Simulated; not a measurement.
# Pd4Te8, r2SCAN: a self-consistent calculation at fixed positions

Program: an electronic-structure code (development build), plane waves with its own PAW datasets. The cell is a known structure type with other elements put in, at an estimated volume. It was generated, and needn't be a real material.

## Input

Lengths are in Å, energies in eV and positions fractional. Keys for the starting density, mixing and convergence are left out.

```yaml
crystal:
  lattice:
    - [6.110232, 0.0, 0.0]
    - [0.0, 6.240185, 0.0]
    - [0.0, 0.0, 8.182779]
  atoms:
    - { symbol: Pd, position: [0.0, 0.0, 0.0] }
    - { symbol: Pd, position: [0.5, 0.0, 0.5] }
    - { symbol: Pd, position: [0.5, 0.5, 0.0] }
    - { symbol: Pd, position: [0.0, 0.5, 0.5] }
    - { symbol: Te, position: [0.11125, 0.11799, 0.40573] }
    - { symbol: Te, position: [0.38875, 0.88201, 0.90573] }
    - { symbol: Te, position: [0.61125, 0.38201, 0.59427] }
    - { symbol: Te, position: [0.88875, 0.61799, 0.09427] }
    - { symbol: Te, position: [0.88875, 0.88201, 0.59427] }
    - { symbol: Te, position: [0.61125, 0.11799, 0.09427] }
    - { symbol: Te, position: [0.38875, 0.61799, 0.40573] }
    - { symbol: Te, position: [0.11125, 0.38201, 0.90573] }
kpoints:
  mp_grid: { grid: [3, 3, 3], shift: [0.0, 0.5, 0.5] }
magnetization:
  spin_polarized: false
scf:
  occupations: { method: fermi_dirac, width: 0.0799 }
  lower_state_search: "off"
hamiltonian:
  pseudopotentials: { kind: paw }
  xc: r2scan
basis:
  ecutwfc: 500
```

## Result

- Free energy: -83903.6071 eV per cell, -6991.9673 eV per atom (its zero depends on the PAW datasets)
- Energy extrapolated to zero smearing: -83903.6014 eV per cell
- Valence electrons: 200
- k-points at the start of the run: 8
- Spin: not polarised

Electrons near each atom are the smooth valence density's integral over a sphere (radii in Å: Pd 1.40, Te 1.40). The spheres may overlap, only waves up to 11 Å⁻¹ are summed, and the values aren't ionic charges.

| Atom | Electrons |
|---|---|
| Pd 1 | 17.47 |
| Pd 2 | 17.47 |
| Pd 3 | 17.47 |
| Pd 4 | 17.47 |
| Te 5 | 14.25 |
| Te 6 | 14.25 |
| Te 7 | 14.25 |
| Te 8 | 14.25 |
| Te 9 | 14.25 |
| Te 10 | 14.25 |
| Te 11 | 14.25 |
| Te 12 | 14.25 |

Long-wave Fourier components of the smooth valence density, as the integral over the cell of the density times exp(-iG·r), in electrons:

| h k l | d, Å | Re | Im |
|---|---|---|---|
| 0 0 2 | 4.091 | 91.4 | 0.00 |
| 1 1 1 | 3.852 | 12.8 | 0.00 |
| 1 1 -1 | 3.852 | 12.8 | 0.00 |
| 1 -1 1 | 3.852 | 12.8 | 0.00 |
| 1 -1 -1 | 3.852 | 12.8 | 0.00 |
| 1 0 2 | 3.400 | 49.0 | 0.00 |
| 1 0 -2 | 3.400 | -49.0 | 0.00 |
| 0 2 0 | 3.120 | 55.2 | 0.00 |
| 2 0 0 | 3.055 | 60.7 | 0.00 |
| 1 1 2 | 2.985 | 35.7 | 0.00 |
| 1 1 -2 | 2.985 | -35.7 | 0.00 |
| 1 -1 2 | 2.985 | -35.7 | 0.00 |
| 1 -1 -2 | 2.985 | 35.7 | 0.00 |
| 0 2 1 | 2.915 | -40.8 | 0.00 |

This state isn't known to be the ground state.
